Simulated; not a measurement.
# Li4Cl4, PBE with spin-orbit coupling: a self-consistent calculation at fixed positions

Program: an electronic-structure code (development build), plane waves with its own PAW datasets. The cell is a known structure type with other elements put in, at an estimated volume, with no exact symmetry. It was generated, and needn't be a real material.

## Input

Lengths are in Å, energies in eV and positions fractional. Keys for the starting density, mixing and convergence are left out.

```yaml
crystal:
  lattice:
    - [-2.56687146, -0.00893406, 2.55972322]
    - [2.5547338, -5.12394316, 2.56545468]
    - [2.59432862, 5.14566886, 2.56931225]
  atoms:
    - { symbol: Li, position: [0.925689, 0.973759, 0.005201] }
    - { symbol: Li, position: [0.030974, 0.495906, 0.507353] }
    - { symbol: Li, position: [0.452889, 0.007965, 0.460565] }
    - { symbol: Li, position: [0.488361, 0.542593, 0.033924] }
    - { symbol: Cl, position: [0.983064, 0.261511, 0.782907] }
    - { symbol: Cl, position: [0.994491, 0.754875, 0.250779] }
    - { symbol: Cl, position: [0.492382, 0.294693, 0.263983] }
    - { symbol: Cl, position: [0.566976, 0.73311, 0.751716] }
kpoints:
  mp_grid: { grid: [5, 3, 3], shift: [0.0, 0.0, 0.5] }
magnetization:
  noncollinear: true
  spin_orbit: true
scf:
  occupations: { method: gaussian, width: 0.0196 }
hamiltonian:
  pseudopotentials: { kind: paw_fr }
  xc: pbe
basis:
  ecutwfc: 420
```

## Result

- Free energy: -5150.8792 eV per cell, -643.8599 eV per atom (its zero depends on the PAW datasets)
- Energy extrapolated to zero smearing: -5150.8792 eV per cell
- Valence electrons: 40
- k-points at the start of the run: 23
- Spin: spinor wavefunctions, with every site's spin moment under 0.01 μB

Electrons near each atom are the smooth valence density's integral over a sphere (radii in Å: Li 1.40, Cl 1.28). The spheres may overlap, only waves up to 11 Å⁻¹ are summed, and the values aren't ionic charges.

| Atom | Electrons |
|---|---|
| Li 1 | 2.79 |
| Li 2 | 2.77 |
| Li 3 | 2.60 |
| Li 4 | 2.84 |
| Cl 5 | 6.24 |
| Cl 6 | 6.30 |
| Cl 7 | 6.28 |
| Cl 8 | 6.29 |

Long-wave Fourier components of the smooth valence density, as its integral over the cell times exp(-iG·r), in electrons:

| h k l | d, Å | Re | Im |
|---|---|---|---|
| 0 0 1 | 5.951 | 0.78 | -1.07 |
| 0 1 0 | 5.918 | -2.52 | 0.99 |
| 0 1 -1 | 5.135 | -0.03 | 0.41 |
| 0 1 1 | 3.636 | 0.40 | 0.60 |
| 1 0 0 | 3.625 | 0.21 | 2.04 |
| 0 1 -2 | 3.104 | -0.80 | -1.27 |
| 1 0 -1 | 3.103 | 2.86 | 0.65 |
| 1 1 0 | 3.092 | -0.49 | 0.70 |
| 1 -1 0 | 3.090 | 2.66 | 0.60 |
| 0 2 -1 | 3.090 | -3.07 | 0.83 |
| 1 0 1 | 3.089 | -1.36 | 2.79 |
| 0 0 2 | 2.976 | -6.85 | 2.01 |
| 1 1 -1 | 2.968 | -6.86 | 1.67 |
| 0 2 0 | 2.959 | -6.41 | 1.45 |

This state isn't known to be the ground state.
